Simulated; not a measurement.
# Pr2O2Br2, r2SCAN +U: a self-consistent calculation at fixed positions

Program: an electronic-structure code (development build), plane waves with its own PAW datasets. The cell is a slab in vacuum. It was generated, and needn't be a real material.

## Input

Lengths are in Å, energies in eV and positions fractional. Keys for the starting density, mixing and convergence are left out.

```yaml
crystal:
  lattice:
    - [5.71216, 0.0, 0.0]
    - [2.957009, 7.753702, 0.0]
    - [0.0, 0.0, 12.716987]
  atoms:
    - { symbol: Pr, position: [0.988187, 0.093767, 0.119521], spin: 2.0 }
    - { symbol: Pr, position: [0.627647, 0.810554, 0.055514], spin: 2.0 }
    - { symbol: O, position: [0.340686, 0.883105, 0.192313] }
    - { symbol: O, position: [0.830819, 0.887494, 0.190389] }
    - { symbol: Br, position: [0.212656, 0.638169, 0.013962] }
    - { symbol: Br, position: [0.400997, 0.262612, 0.158709] }
kpoints:
  mp_grid: { grid: [4, 3, 1], shift: [0.0, 0.0, 0.0] }
magnetization:
  spin_polarized: true
scf:
  occupations: { method: methfessel_paxton, width: 0.0667 }
hamiltonian:
  pseudopotentials: { kind: paw }
  xc: r2scan
  hubbard:
    projectors: all-electron-ortho-atomic
    sites: [{ species: Pr, l: f, u_eff: 6.0 }]
basis:
  ecutwfc: 500
```

## Result

- Free energy: -20623.8409 eV per cell, -3437.3068 eV per atom (its zero depends on the PAW datasets)
- Energy extrapolated to zero smearing: -20623.8410 eV per cell
- Valence electrons: 52
- k-points at the start of the run: 7
- Spin: collinear
- Total spin moment of the cell: about 4.0 μB

Electrons near each atom are the smooth valence density's integral over a sphere (radii in Å: Pr 1.40, O 0.95, Br 1.40). The spheres may overlap, only waves up to 11 Å⁻¹ are summed, and the values aren't ionic charges. The spin moments are the program's own, from other spheres that don't overlap.

| Atom | Electrons | Spin moment, μB |
|---|---|---|
| Pr 1 | 10.30 | 1.95 |
| Pr 2 | 10.36 | 1.93 |
| O 3 | 5.53 | -0.11 |
| O 4 | 5.53 | -0.11 |
| Br 5 | 6.06 | -0.01 |
| Br 6 | 6.07 | -0.02 |

Long-wave Fourier components of the smooth valence density, as its integral over the cell times exp(-iG·r), in electrons:

| h k l | d, Å | Re | Im |
|---|---|---|---|
| 0 0 1 | 12.717 | 34.7 | -30.2 |
| 0 1 0 | 7.754 | 17.5 | 10.8 |
| 0 1 1 | 6.620 | 11.0 | -5.96 |
| 0 1 -1 | 6.620 | 6.61 | 24.0 |
| 0 0 2 | 6.359 | 3.00 | -31.0 |
| 1 1 0 | 5.383 | -0.29 | 1.30 |
| 1 0 0 | 5.337 | -0.79 | -1.26 |
| 1 1 1 | 4.957 | -0.49 | 0.30 |
| 1 1 -1 | 4.957 | -0.49 | 0.68 |
| 1 0 1 | 4.921 | -0.77 | -0.35 |
| 1 0 -1 | 4.921 | -0.27 | -0.22 |
| 0 1 2 | 4.917 | -5.18 | -8.17 |
| 0 1 -2 | 4.917 | -7.75 | 21.0 |
| 0 0 3 | 4.239 | -10.9 | -10.5 |

This state isn't known to be the ground state. An open f shell has many self-consistent states, and a run often ends in a higher one.
